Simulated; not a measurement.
# In4Au2Eu2, PBE: a self-consistent calculation at fixed positions

Program: an electronic-structure code (development build), plane waves with its own PAW datasets. The cell matches entry 7209385 of the Crystallography Open Database, at 0.974 times its volume per atom.

## Input

Lengths are in Å, energies in eV and positions fractional. Keys for the starting density, mixing and convergence are left out.

```yaml
crystal:
  lattice:
    - [2.32024062, 5.47965393, 0.0]
    - [2.32024062, -5.47965393, 0.0]
    - [0.0, 0.0, -7.469777]
  atoms:
    - { symbol: In, position: [0.36364, 0.63636, 0.94763] }
    - { symbol: In, position: [0.63636, 0.36364, 0.44763] }
    - { symbol: In, position: [0.63636, 0.36364, 0.05237] }
    - { symbol: In, position: [0.36364, 0.63636, 0.55237] }
    - { symbol: Au, position: [0.78946, 0.21054, 0.75] }
    - { symbol: Au, position: [0.21054, 0.78946, 0.25] }
    - { symbol: Eu, position: [0.07593, 0.92407, 0.75] }
    - { symbol: Eu, position: [0.92407, 0.07593, 0.25] }
kpoints:
  mp_grid: { grid: [4, 4, 3], shift: [0.5, 0.5, 0.5] }
magnetization:
  spin_polarized: true
scf:
  occupations: { method: methfessel_paxton, width: 0.1783 }
hamiltonian:
  pseudopotentials: { kind: paw }
  xc: pbe
basis:
  ecutwfc: 420
```

## Result

- Free energy: -66227.2785 eV per cell, -8278.4098 eV per atom (its zero depends on the PAW datasets)
- Energy extrapolated to zero smearing: -66227.2996 eV per cell
- Valence electrons: 124
- k-points at the start of the run: 12
- Spin: collinear
- Total spin moment of the cell: about 13.9 μB

Electrons near each atom are the smooth valence density's integral over a sphere (radii in Å: In 1.40, Au 1.40, Eu 1.40). The spheres may overlap, only waves up to 11 Å⁻¹ are summed, and the values aren't ionic charges. The spin moments are the program's own, from other spheres that don't overlap.

| Atom | Electrons | Spin moment, μB |
|---|---|---|
| In 1 | 11.54 | -0.01 |
| In 2 | 11.54 | -0.01 |
| In 3 | 11.54 | -0.01 |
| In 4 | 11.54 | -0.01 |
| Au 5 | 17.93 | -0.01 |
| Au 6 | 17.93 | -0.01 |
| Eu 7 | 14.81 | 6.76 |
| Eu 8 | 14.81 | 6.76 |

Long-wave Fourier components of the smooth valence density, as its integral over the cell times exp(-iG·r), in electrons:

| h k l | d, Å | Re | Im |
|---|---|---|---|
| 1 -1 0 | 5.480 | -18.7 | 0.00 |
| 1 -1 1 | 4.418 | -6.27 | 0.00 |
| 1 -1 -1 | 4.418 | 6.27 | 0.00 |
| 0 1 0 | 4.273 | 3.95 | 0.00 |
| 1 0 0 | 4.273 | 3.95 | 0.00 |
| 0 0 2 | 3.735 | -22.2 | 0.00 |
| 0 1 1 | 3.709 | 7.52 | 0.00 |
| 0 1 -1 | 3.709 | -7.52 | 0.00 |
| 1 0 1 | 3.709 | -7.52 | 0.00 |
| 1 0 -1 | 3.709 | 7.52 | 0.00 |
| 1 -1 2 | 3.086 | 6.14 | 0.00 |
| 1 -1 -2 | 3.086 | 6.14 | 0.00 |
| 1 -2 0 | 2.870 | 11.8 | 0.00 |
| 2 -1 0 | 2.870 | 11.8 | 0.00 |

This state isn't known to be the ground state.
